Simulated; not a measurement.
# KMgI3, PBE0 with spin-orbit coupling: a self-consistent calculation at fixed positions

Program: an electronic-structure code (development build), plane waves with its own PAW datasets. The cell is a known structure type with other elements put in, at an estimated volume. It was generated, and needn't be a real material.

## Input

Lengths are in Å, energies in eV and positions fractional. Keys for the starting density, mixing and convergence are left out.

```yaml
crystal:
  lattice:
    - [5.15, 0.0, 0.0]
    - [0.0, 5.15, 0.0]
    - [0.0, 0.0, 5.15]
  atoms:
    - { symbol: K, position: [0.5, 0.5, 0.5] }
    - { symbol: Mg, position: [0.0, 0.0, 0.0] }
    - { symbol: I, position: [0.5, 0.0, 0.0] }
    - { symbol: I, position: [0.0, 0.5, 0.0] }
    - { symbol: I, position: [0.0, 0.0, 0.5] }
kpoints:
  mp_grid: { grid: [2, 2, 2], shift: [0, 0, 0] }
magnetization:
  noncollinear: true
  spin_orbit: true
scf:
  occupations: { method: fermi_dirac, width: 0.0125 }
hamiltonian:
  pseudopotentials: { kind: paw_fr }
  xc: pbe0
basis:
  ecutwfc: 420
```

## Result

The hybrid ran on the mesh above. Its free energy and density were then corrected to a 4×4×4 mesh, by adding the change that a PBE run showed between the two meshes.

- Free energy: -26010.6184 eV per cell, -5202.1237 eV per atom (its zero depends on the PAW datasets)
- Valence electrons: 70
- k-points at the start of the run: 4
- Spin: spinor wavefunctions, with every site's spin moment under 0.01 μB

Electrons near each atom are the smooth valence density's integral over a sphere (radii in Å: K 1.40, Mg 1.40, I 1.40). The spheres may overlap, only waves up to 11 Å⁻¹ are summed, and the values aren't ionic charges.

| Atom | Electrons |
|---|---|
| K 1 | 7.82 |
| Mg 2 | 9.50 |
| I 3 | 15.35 |
| I 4 | 15.35 |
| I 5 | 15.35 |

Long-wave Fourier components of the smooth valence density, as its integral over the cell times exp(-iG·r), in electrons:

| h k l | d, Å | Re | Im |
|---|---|---|---|
| 0 0 1 | 5.150 | 15.5 | 0.00 |
| 0 1 0 | 5.150 | 15.5 | 0.00 |
| 1 0 0 | 5.150 | 15.5 | 0.00 |
| 0 1 1 | 3.642 | 1.66 | 0.00 |
| 0 1 -1 | 3.642 | 1.66 | 0.00 |
| 1 0 1 | 3.642 | 1.66 | 0.00 |
| 1 0 -1 | 3.642 | 1.66 | 0.00 |
| 1 1 0 | 3.642 | 1.66 | 0.00 |
| 1 -1 0 | 3.642 | 1.66 | 0.00 |
| 1 1 1 | 2.973 | -28.2 | 0.00 |
| 1 1 -1 | 2.973 | -28.2 | 0.00 |
| 1 -1 1 | 2.973 | -28.2 | 0.00 |
| 1 -1 -1 | 2.973 | -28.2 | 0.00 |
| 0 0 2 | 2.575 | 37.2 | 0.00 |

This state isn't known to be the ground state.
